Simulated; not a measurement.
# Sr2TiO4, r2SCAN +U: a self-consistent calculation at fixed positions

Program: an electronic-structure code (development build), plane waves with its own PAW datasets. The cell matches entry 1517788 of the Crystallography Open Database, at 0.995 times its volume per atom.

## Input

Lengths are in Å, energies in eV and positions fractional. Keys for the starting density, mixing and convergence are left out.

```yaml
crystal:
  lattice:
    - [-1.93858685, 1.93858685, 6.28892749]
    - [1.93858685, -1.93858685, 6.28892749]
    - [1.93858685, 1.93858685, -6.28892749]
  atoms:
    - { symbol: Sr, position: [0.355, 0.355, 0.0] }
    - { symbol: Sr, position: [0.645, 0.645, 0.0] }
    - { symbol: Ti, position: [0.0, 0.0, 0.0] }
    - { symbol: O, position: [0.5, 0.0, 0.5] }
    - { symbol: O, position: [0.0, 0.5, 0.5] }
    - { symbol: O, position: [0.152, 0.152, 0.0] }
    - { symbol: O, position: [0.848, 0.848, 0.0] }
kpoints:
  mp_grid: { grid: [5, 5, 7], shift: [0.5, 0.5, 0.0] }
magnetization:
  spin_polarized: false
scf:
  occupations: { method: fermi_dirac }
hamiltonian:
  pseudopotentials: { kind: paw }
  xc: r2scan
  hubbard:
    projectors: all-electron-ortho-atomic
    sites: [{ species: Ti, l: d, u_eff: 1.38 }]
basis:
  ecutwfc: 500
```

## Result

- Free energy: -11900.6600 eV per cell, -1700.0943 eV per atom (its zero depends on the PAW datasets)
- Energy extrapolated to zero smearing: -11900.6600 eV per cell
- Valence electrons: 56
- k-points at the start of the run: 54
- Spin: not polarised

Electrons near each atom are the smooth valence density's integral over a sphere (radii in Å: Sr 1.40, Ti 1.40, O 0.95). The spheres may overlap, only waves up to 11 Å⁻¹ are summed, and the values aren't ionic charges.

| Atom | Electrons |
|---|---|
| Sr 1 | 8.08 |
| Sr 2 | 8.08 |
| Ti 3 | 12.27 |
| O 4 | 5.83 |
| O 5 | 5.83 |
| O 6 | 5.72 |
| O 7 | 5.72 |

Eigenvalues of the Hubbard occupation matrices (for one spin):

- Ti 3 3d: 0.17 0.19 0.19 0.29 0.31

Long-wave Fourier components of the smooth valence density, as its integral over the cell times exp(-iG·r), in electrons:

| h k l | d, Å | Re | Im |
|---|---|---|---|
| 1 1 -1 | 6.289 | 14.0 | 0.00 |
| 0 1 0 | 3.705 | 7.05 | 0.00 |
| 0 1 -1 | 3.705 | 7.05 | 0.00 |
| 1 0 0 | 3.705 | 7.05 | 0.00 |
| 1 0 -1 | 3.705 | 7.05 | 0.00 |
| 2 2 -2 | 3.144 | 0.72 | 0.00 |
| 1 2 -2 | 2.847 | 6.29 | 0.00 |
| 1 2 -1 | 2.847 | 6.29 | 0.00 |
| 2 1 -2 | 2.847 | 6.29 | 0.00 |
| 2 1 -1 | 2.847 | 6.29 | 0.00 |
| 0 0 1 | 2.742 | 15.0 | 0.00 |
| 1 -1 0 | 2.742 | 15.0 | 0.00 |
| 0 2 -1 | 2.513 | -6.44 | 0.00 |
| 1 1 0 | 2.513 | -6.44 | 0.00 |

This state isn't known to be the ground state.
